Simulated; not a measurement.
# Ru6Mn2, PBE0: a self-consistent calculation at fixed positions

Program: an electronic-structure code (development build), plane waves with its own PAW datasets. The cell is a known structure type with other elements put in, then strained and with its atoms displaced. It was generated, and needn't be a real material.

## Input

Lengths are in Å, energies in eV and positions fractional. Keys for the starting density, mixing and convergence are left out.

```yaml
crystal:
  lattice:
    - [0.042809, 3.878805, -0.015192]
    - [3.942777, 0.042809, -0.018936]
    - [2.030286, 1.990888, -7.717421]
  atoms:
    - { symbol: Ru, position: [0.789407, 0.281204, 0.528761] }
    - { symbol: Ru, position: [0.20805, 0.789452, 0.505294] }
    - { symbol: Ru, position: [0.554303, 0.015596, 0.008256] }
    - { symbol: Ru, position: [0.014549, 0.490785, 0.981504] }
    - { symbol: Ru, position: [0.320974, 0.407025, 0.236682] }
    - { symbol: Ru, position: [0.664809, 0.67566, 0.745724] }
    - { symbol: Mn, position: [0.082403, 0.123207, 0.760702] }
    - { symbol: Mn, position: [0.832476, 0.927423, 0.233108] }
kpoints:
  mp_grid: { grid: [3, 3, 2], shift: [0, 0, 0] }
magnetization:
  spin_polarized: false
scf:
  occupations: { method: fermi_dirac }
hamiltonian:
  pseudopotentials: { kind: paw }
  xc: pbe0
basis:
  ecutwfc: 420
```

## Result

The hybrid ran on the mesh above. Its free energy and density were then corrected to a 5×5×3 mesh, by adding the change that a PBE run showed between the two meshes.

- Free energy: -43066.8803 eV per cell, -5383.3600 eV per atom (its zero depends on the PAW datasets)
- Valence electrons: 126
- k-points at the start of the run: 10
- Spin: not polarised

Electrons near each atom are the smooth valence density's integral over a sphere (radii in Å: Ru 1.40, Mn 1.40). The spheres may overlap, only waves up to 11 Å⁻¹ are summed, and the values aren't ionic charges.

| Atom | Electrons |
|---|---|
| Ru 1 | 15.25 |
| Ru 2 | 15.20 |
| Ru 3 | 15.33 |
| Ru 4 | 15.28 |
| Ru 5 | 15.09 |
| Ru 6 | 15.36 |
| Mn 7 | 14.90 |
| Mn 8 | 14.59 |

Long-wave Fourier components of the smooth valence density, as its integral over the cell times exp(-iG·r), in electrons:

| h k l | d, Å | Re | Im |
|---|---|---|---|
| 0 0 1 | 7.700 | 3.41 | 4.17 |
| 0 0 2 | 3.850 | -1.05 | -6.90 |
| 0 1 1 | 3.828 | -1.19 | -2.63 |
| 0 1 0 | 3.810 | 4.74 | -1.05 |
| 1 0 1 | 3.768 | -9.74 | 8.53 |
| 1 0 0 | 3.754 | 11.7 | 6.73 |
| 0 1 2 | 3.141 | -4.61 | -3.90 |
| 0 1 -1 | 3.112 | 1.30 | -2.29 |
| 1 0 2 | 3.106 | 5.16 | 1.71 |
| 1 0 -1 | 3.083 | 0.64 | -3.15 |
| 1 1 1 | 2.795 | 2.95 | 8.81 |
| 1 -1 0 | 2.735 | 0.18 | 12.7 |
| 1 1 2 | 2.638 | 5.54 | -4.56 |
| 1 1 0 | 2.617 | -2.47 | 2.01 |

This state isn't known to be the ground state.
